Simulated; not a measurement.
# HoClPb4Sb2Sr2Sn2H2Ga2, PBE: a self-consistent calculation at fixed positions

Program: an electronic-structure code (development build), plane waves with its own PAW datasets. The cell is a stack of two films. It was generated, and needn't be a real material.

## Input

Lengths are in Å, energies in eV and positions fractional. Keys for the starting density, mixing and convergence are left out.

```yaml
crystal:
  lattice:
    - [4.857887, -0.012166, -0.001674]
    - [0.011275, -4.450894, -0.038644]
    - [-0.006445, 0.160557, 18.602222]
  atoms:
    - { symbol: Ho, position: [0.13256, 0.602422, 0.195564] }
    - { symbol: Cl, position: [0.067147, 0.604164, 0.455558] }
    - { symbol: Pb, position: [0.117864, 0.110873, 0.123614] }
    - { symbol: Pb, position: [0.619343, 0.579014, 0.11735] }
    - { symbol: Pb, position: [0.116826, 0.061443, 0.283315] }
    - { symbol: Pb, position: [0.610148, 0.601431, 0.284192] }
    - { symbol: Sb, position: [0.593945, 0.077544, 0.059939] }
    - { symbol: Sb, position: [0.608205, 0.090177, 0.344537] }
    - { symbol: Sr, position: [0.919577, 0.427917, 0.646547] }
    - { symbol: Sr, position: [0.930019, 0.932257, 0.879648] }
    - { symbol: Sn, position: [0.388712, 0.925244, 0.726081] }
    - { symbol: Sn, position: [0.391361, 0.415928, 0.950781] }
    - { symbol: H, position: [0.841572, 0.903532, 0.586105] }
    - { symbol: H, position: [0.878289, 0.417275, 0.806054] }
    - { symbol: Ga, position: [0.517477, 0.911837, 0.575876] }
    - { symbol: Ga, position: [0.513517, 0.419757, 0.803577] }
kpoints:
  mp_grid: { grid: [4, 4, 1], shift: [0.0, 0.5, 0.5] }
magnetization:
  spin_polarized: false
scf:
  occupations: { method: fermi_dirac }
  lower_state_search: "off"
hamiltonian:
  pseudopotentials: { kind: paw }
  xc: pbe
basis:
  ecutwfc: 420
```

## Result

- Free energy: -99714.5999 eV per cell, -6232.1625 eV per atom (its zero depends on the PAW datasets)
- Energy extrapolated to zero smearing: -99714.1976 eV per cell
- Valence electrons: 190
- k-points at the start of the run: 8
- Spin: not polarised

Electrons near each atom are the smooth valence density's integral over a sphere (radii in Å: Ho 1.40, Cl 1.28, Pb 1.40, Sb 1.40, Sr 1.40, Sn 1.40, H 0.66, Ga 1.40). The spheres may overlap, only waves up to 11 Å⁻¹ are summed, and the values aren't ionic charges.

| Atom | Electrons |
|---|---|
| Ho 1 | 19.73 |
| Cl 2 | 6.10 |
| Pb 3 | 12.58 |
| Pb 4 | 12.63 |
| Pb 5 | 12.48 |
| Pb 6 | 12.56 |
| Sb 7 | 13.64 |
| Sb 8 | 13.48 |
| Sr 9 | 7.99 |
| Sr 10 | 8.00 |
| Sn 11 | 12.29 |
| Sn 12 | 12.28 |
| H 13 | 0.70 |
| H 14 | 0.64 |
| Ga 15 | 11.88 |
| Ga 16 | 12.06 |

Long-wave Fourier components of the smooth valence density, as its integral over the cell times exp(-iG·r), in electrons:

| h k l | d, Å | Re | Im |
|---|---|---|---|
| 0 0 1 | 18.600 | 24.5 | -33.1 |
| 0 0 2 | 9.300 | -33.4 | -19.3 |
| 0 0 3 | 6.200 | -0.69 | 5.07 |
| 1 0 0 | 4.858 | -28.0 | -5.73 |
| 1 0 -1 | 4.701 | -2.47 | 11.0 |
| 1 0 1 | 4.699 | -7.59 | -23.8 |
| 0 0 4 | 4.650 | -10.1 | -17.8 |
| 0 1 0 | 4.450 | 2.28 | 2.21 |
| 0 1 -1 | 4.345 | -16.1 | -14.6 |
| 0 1 1 | 4.311 | -8.26 | -9.60 |
| 1 0 -2 | 4.307 | -0.59 | 17.3 |
| 1 0 2 | 4.305 | -12.9 | 4.14 |
| 0 1 -2 | 4.042 | -3.91 | -6.74 |
| 0 1 2 | 3.988 | 19.1 | -9.60 |

This state isn't known to be the ground state.
